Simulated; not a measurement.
# V4O6, PBE: a self-consistent calculation at fixed positions

Program: an electronic-structure code (development build), plane waves with its own PAW datasets. The cell is strained, with displaced atoms. It was generated, and needn't be a real material.

## Input

Lengths are in Å, energies in eV and positions fractional. Keys for the starting density, mixing and convergence are left out.

```yaml
crystal:
  lattice:
    - [5.35735297, 0.00236847, -0.00465725]
    - [3.16448672, 4.32829828, 0.00052371]
    - [3.15979401, 1.61056629, 4.01439854]
  atoms:
    - { symbol: V, position: [0.11738274, 0.10597741, 0.07376232] }
    - { symbol: V, position: [0.40157196, 0.38679896, 0.41583545] }
    - { symbol: V, position: [0.91956815, 0.90349684, 0.87668448] }
    - { symbol: V, position: [0.60429618, 0.59412657, 0.60128343] }
    - { symbol: O, position: [0.70572647, 0.79484905, 0.24728997] }
    - { symbol: O, position: [0.28446527, 0.67128692, 0.79408575] }
    - { symbol: O, position: [0.82415763, 0.25307142, 0.68666735] }
    - { symbol: O, position: [0.29763495, 0.22683196, 0.72416029] }
    - { symbol: O, position: [0.76457441, 0.31070242, 0.15913109] }
    - { symbol: O, position: [0.18809112, 0.73139169, 0.32136048] }
kpoints:
  mp_grid: { grid: [5, 5, 5], shift: [0.0, 0.5, 0.0] }
magnetization:
  spin_polarized: false
scf:
  occupations: { method: fermi_dirac }
  lower_state_search: "off"
hamiltonian:
  pseudopotentials: { kind: paw }
  xc: pbe
basis:
  ecutwfc: 420
```

## Result

- Free energy: -15017.2591 eV per cell, -1501.7259 eV per atom (its zero depends on the PAW datasets)
- Energy extrapolated to zero smearing: -15017.1744 eV per cell
- Valence electrons: 88
- k-points at the start of the run: 63
- Spin: not polarised

Electrons near each atom are the smooth valence density's integral over a sphere (radii in Å: V 1.40, O 0.95). The spheres may overlap, only waves up to 11 Å⁻¹ are summed, and the values aren't ionic charges.

| Atom | Electrons |
|---|---|
| V 1 | 17.55 |
| V 2 | 18.86 |
| V 3 | 17.37 |
| V 4 | 19.00 |
| O 5 | 6.49 |
| O 6 | 6.93 |
| O 7 | 6.79 |
| O 8 | 7.50 |
| O 9 | 6.45 |
| O 10 | 6.47 |

Long-wave Fourier components of the smooth valence density, as its integral over the cell times exp(-iG·r), in electrons:

| h k l | d, Å | Re | Im |
|---|---|---|---|
| 1 1 1 | 4.569 | 1.16 | -0.14 |
| 1 0 0 | 4.018 | 0.77 | -1.54 |
| 0 0 1 | 4.016 | -1.37 | 3.93 |
| 0 1 0 | 4.015 | -2.67 | -1.79 |
| 0 1 1 | 3.585 | 21.1 | -0.78 |
| 1 1 0 | 3.583 | 19.1 | -0.67 |
| 1 0 1 | 3.576 | 21.0 | 1.11 |
| 1 2 1 | 2.657 | -32.3 | -0.37 |
| 2 1 1 | 2.655 | -31.5 | 1.15 |
| 1 1 2 | 2.654 | -30.6 | -1.52 |
| 1 0 -1 | 2.427 | 19.3 | -0.58 |
| 1 -1 0 | 2.425 | 21.7 | 0.08 |
| 0 1 -1 | 2.424 | 19.2 | -0.79 |
| 1 2 2 | 2.297 | -0.05 | -1.91 |

This state isn't known to be the ground state.
